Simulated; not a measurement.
# LaO6Ba2Ir, a composed functional: a self-consistent calculation at fixed positions

Program: an electronic-structure code (development build), plane waves with its own PAW datasets. The cell is a known structure type with other elements put in, at an estimated volume. It was generated, and needn't be a real material.

## Input

Lengths are in Å, energies in eV and positions fractional. Keys for the starting density, mixing and convergence are left out.

```yaml
crystal:
  lattice:
    - [2.99728, 3.048415, 4.280609]
    - [3.000459, -3.027515, 4.280609]
    - [6.047048, 0.0, 0.0]
  atoms:
    - { symbol: La, position: [0.5, 0.5, 0.0] }
    - { symbol: O, position: [0.207, 0.749, 0.296] }
    - { symbol: O, position: [0.793, 0.251, 0.704] }
    - { symbol: O, position: [0.803, 0.247, 0.236] }
    - { symbol: O, position: [0.197, 0.753, 0.764] }
    - { symbol: Ba, position: [0.752, 0.74, 0.258] }
    - { symbol: Ba, position: [0.248, 0.26, 0.742] }
    - { symbol: Ir, position: [0.0, 0.0, 0.5] }
    - { symbol: O, position: [0.262, 0.188, 0.278] }
    - { symbol: O, position: [0.738, 0.812, 0.722] }
kpoints:
  mp_grid: { grid: [4, 4, 4], shift: [0.5, 0.5, 0.0] }
magnetization:
  spin_polarized: false
scf:
  occupations: { method: fermi_dirac }
  lower_state_search: "off"
hamiltonian:
  pseudopotentials: { kind: paw }
  xc:
    exchange: { pbe: { weight: 1.0, kappa: 1.26, mu: 0.2587 } }
    correlation: pbesol
basis:
  ecutwfc: 420
```

## Result

- Free energy: -33795.4971 eV per cell, -3379.5497 eV per atom (its zero depends on the PAW datasets)
- Energy extrapolated to zero smearing: -33795.3721 eV per cell
- Valence electrons: 84
- k-points at the start of the run: 32
- Spin: not polarised

Electrons near each atom are the smooth valence density's integral over a sphere (radii in Å: La 1.40, O 0.95, Ba 1.40, Ir 1.40). The spheres may overlap, only waves up to 11 Å⁻¹ are summed, and the values aren't ionic charges.

| Atom | Electrons |
|---|---|
| La 1 | 8.46 |
| O 2 | 5.71 |
| O 3 | 5.71 |
| O 4 | 5.70 |
| O 5 | 5.70 |
| Ba 6 | 7.36 |
| Ba 7 | 7.36 |
| Ir 8 | 16.68 |
| O 9 | 5.71 |
| O 10 | 5.71 |

Long-wave Fourier components of the smooth valence density, as its integral over the cell times exp(-iG·r), in electrons:

| h k l | d, Å | Re | Im |
|---|---|---|---|
| 1 0 0 | 4.961 | 12.1 | 0.00 |
| 0 0 1 | 4.953 | -10.9 | 0.00 |
| 0 1 0 | 4.949 | 9.69 | 0.00 |
| 1 1 1 | 4.926 | -10.3 | 0.00 |
| 0 1 1 | 4.287 | -18.6 | 0.00 |
| 1 0 1 | 4.285 | -18.4 | 0.00 |
| 1 1 0 | 4.281 | 18.1 | 0.00 |
| 1 0 -1 | 3.038 | -12.5 | 0.00 |
| 1 -1 0 | 3.038 | 11.7 | 0.00 |
| 0 1 -1 | 3.032 | -12.8 | 0.00 |
| 2 1 1 | 3.025 | -12.9 | 0.00 |
| 1 1 2 | 3.023 | 12.2 | 0.00 |
| 1 2 1 | 3.020 | -12.8 | 0.00 |
| 1 -1 -1 | 2.592 | -1.94 | 0.00 |

This state isn't known to be the ground state.
